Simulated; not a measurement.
# Zn2GePTe2, a composed functional: a self-consistent calculation at fixed positions

Program: an electronic-structure code (development build), plane waves with its own PAW datasets. The cell is a crystal's, with a point defect. It was generated, and needn't be a real material.

## Input

Lengths are in Å, energies in eV and positions fractional. Keys for the starting density, mixing and convergence are left out.

```yaml
crystal:
  lattice:
    - [0.001354, 3.830265, 0.078467]
    - [3.888796, 0.001354, 0.136736]
    - [1.651985, 1.747617, -8.224318]
  atoms:
    - { symbol: Zn, position: [0.141993, 0.117237, 0.745445] }
    - { symbol: Zn, position: [0.863733, 0.912338, 0.249478] }
    - { symbol: Ge, position: [0.469575, 0.97899, 0.006702] }
    - { symbol: P, position: [0.992166, 0.509331, 0.003038] }
    - { symbol: Te, position: [0.334097, 0.276704, 0.378235] }
    - { symbol: Te, position: [0.704884, 0.706952, 0.630853] }
kpoints:
  mp_grid: { grid: [5, 5, 2], shift: [0.5, 0.5, 0.0] }
magnetization:
  spin_polarized: false
scf:
  occupations: { method: fermi_dirac, width: 0.0137 }
  lower_state_search: "off"
hamiltonian:
  pseudopotentials: { kind: paw }
  xc: { exchange: r2scan, correlation: pbe }
basis:
  ecutwfc: 500
```

## Result

- Free energy: -25698.3688 eV per cell, -4283.0615 eV per atom (its zero depends on the PAW datasets)
- Energy extrapolated to zero smearing: -25698.3671 eV per cell
- Valence electrons: 75
- k-points at the start of the run: 26
- Spin: not polarised

Electrons near each atom are the smooth valence density's integral over a sphere (radii in Å: Zn 1.40, Ge 1.40, P 1.39, Te 1.40). The spheres may overlap, only waves up to 11 Å⁻¹ are summed, and the values aren't ionic charges.

| Atom | Electrons |
|---|---|
| Zn 1 | 11.12 |
| Zn 2 | 11.16 |
| Ge 3 | 12.73 |
| P 4 | 4.30 |
| Te 5 | 14.10 |
| Te 6 | 14.09 |

Long-wave Fourier components of the smooth valence density, as its integral over the cell times exp(-iG·r), in electrons:

| h k l | d, Å | Re | Im |
|---|---|---|---|
| 0 0 1 | 8.311 | -3.43 | -0.05 |
| 0 0 2 | 4.156 | -5.80 | -1.65 |
| 0 1 0 | 3.840 | 18.2 | -0.08 |
| 1 0 0 | 3.764 | -4.68 | -1.07 |
| 0 1 1 | 3.722 | 7.00 | 0.03 |
| 1 0 1 | 3.697 | -2.14 | -0.28 |
| 0 1 -1 | 3.290 | 14.3 | 4.38 |
| 1 0 -1 | 3.211 | -2.80 | -3.46 |
| 1 0 2 | 3.091 | -1.60 | -4.38 |
| 0 1 2 | 3.079 | 12.8 | 1.40 |
| 0 0 3 | 2.770 | 23.7 | -2.30 |
| 1 -1 0 | 2.728 | 21.6 | -2.45 |
| 1 1 1 | 2.724 | 22.5 | -5.65 |
| 1 1 0 | 2.650 | -22.2 | -1.94 |

This state isn't known to be the ground state.
